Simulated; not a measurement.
# Co2P2SF, a composed functional: a self-consistent calculation at fixed positions

Program: an electronic-structure code (development build), plane waves with its own PAW datasets. The cell is a crystal's, with a point defect. It was generated, and needn't be a real material.

## Input

Lengths are in Å, energies in eV and positions fractional. Keys for the starting density, mixing and convergence are left out.

```yaml
crystal:
  lattice:
    - [4.474653, -0.088017, -0.188796]
    - [-0.1057, 5.386919, -0.191821]
    - [-0.139786, -0.118266, 3.341701]
  atoms:
    - { symbol: Co, position: [0.272142, 0.001393, 9.8e-05] }
    - { symbol: Co, position: [0.719167, 0.507951, 0.512481] }
    - { symbol: P, position: [0.037145, 0.369227, 0.990153] }
    - { symbol: P, position: [0.959636, 0.876184, 0.497625] }
    - { symbol: S, position: [0.455133, 0.628944, 0.991999] }
    - { symbol: F, position: [0.544926, 0.141258, 0.492051] }
kpoints:
  mp_grid: { grid: [4, 4, 5], shift: [0.0, 0.0, 0.5] }
magnetization:
  spin_polarized: false
scf:
  occupations: { method: gaussian, width: 0.0136 }
  lower_state_search: "off"
hamiltonian:
  pseudopotentials: { kind: paw }
  xc:
    exchange: { pbe: { weight: 1.0, kappa: 0.92, mu: 0.1013 } }
    correlation: pbe
basis:
  ecutwfc: 420
```

## Result

- Free energy: -13299.8396 eV per cell, -2216.6399 eV per atom (its zero depends on the PAW datasets)
- Energy extrapolated to zero smearing: -13299.8394 eV per cell
- Valence electrons: 57
- k-points at the start of the run: 42
- Spin: not polarised

Electrons near each atom are the smooth valence density's integral over a sphere (radii in Å: Co 1.39, P 1.39, S 1.32, F 0.96). The spheres may overlap, only waves up to 11 Å⁻¹ are summed, and the values aren't ionic charges.

| Atom | Electrons |
|---|---|
| Co 1 | 17.14 |
| Co 2 | 17.41 |
| P 3 | 4.58 |
| P 4 | 4.53 |
| S 5 | 5.63 |
| F 6 | 6.64 |

Long-wave Fourier components of the smooth valence density, as its integral over the cell times exp(-iG·r), in electrons:

| h k l | d, Å | Re | Im |
|---|---|---|---|
| 0 1 0 | 5.373 | 1.01 | -1.12 |
| 1 0 0 | 4.460 | -8.60 | 0.50 |
| 1 -1 0 | 3.508 | -0.84 | -26.1 |
| 1 1 0 | 3.360 | -0.31 | -22.1 |
| 0 0 1 | 3.326 | -2.64 | 1.06 |
| 0 1 -1 | 2.926 | 17.8 | 4.18 |
| 1 0 -1 | 2.784 | 4.35 | -26.6 |
| 0 1 1 | 2.740 | 17.1 | 1.63 |
| 0 2 0 | 2.687 | 22.4 | -5.84 |
| 1 0 1 | 2.563 | 2.86 | -25.0 |
| 1 1 -1 | 2.507 | -2.28 | -6.97 |
| 1 -1 -1 | 2.438 | -1.34 | 4.67 |
| 1 -1 1 | 2.390 | 0.03 | 5.22 |
| 1 -2 0 | 2.347 | -4.40 | -7.85 |

This state isn't known to be the ground state.
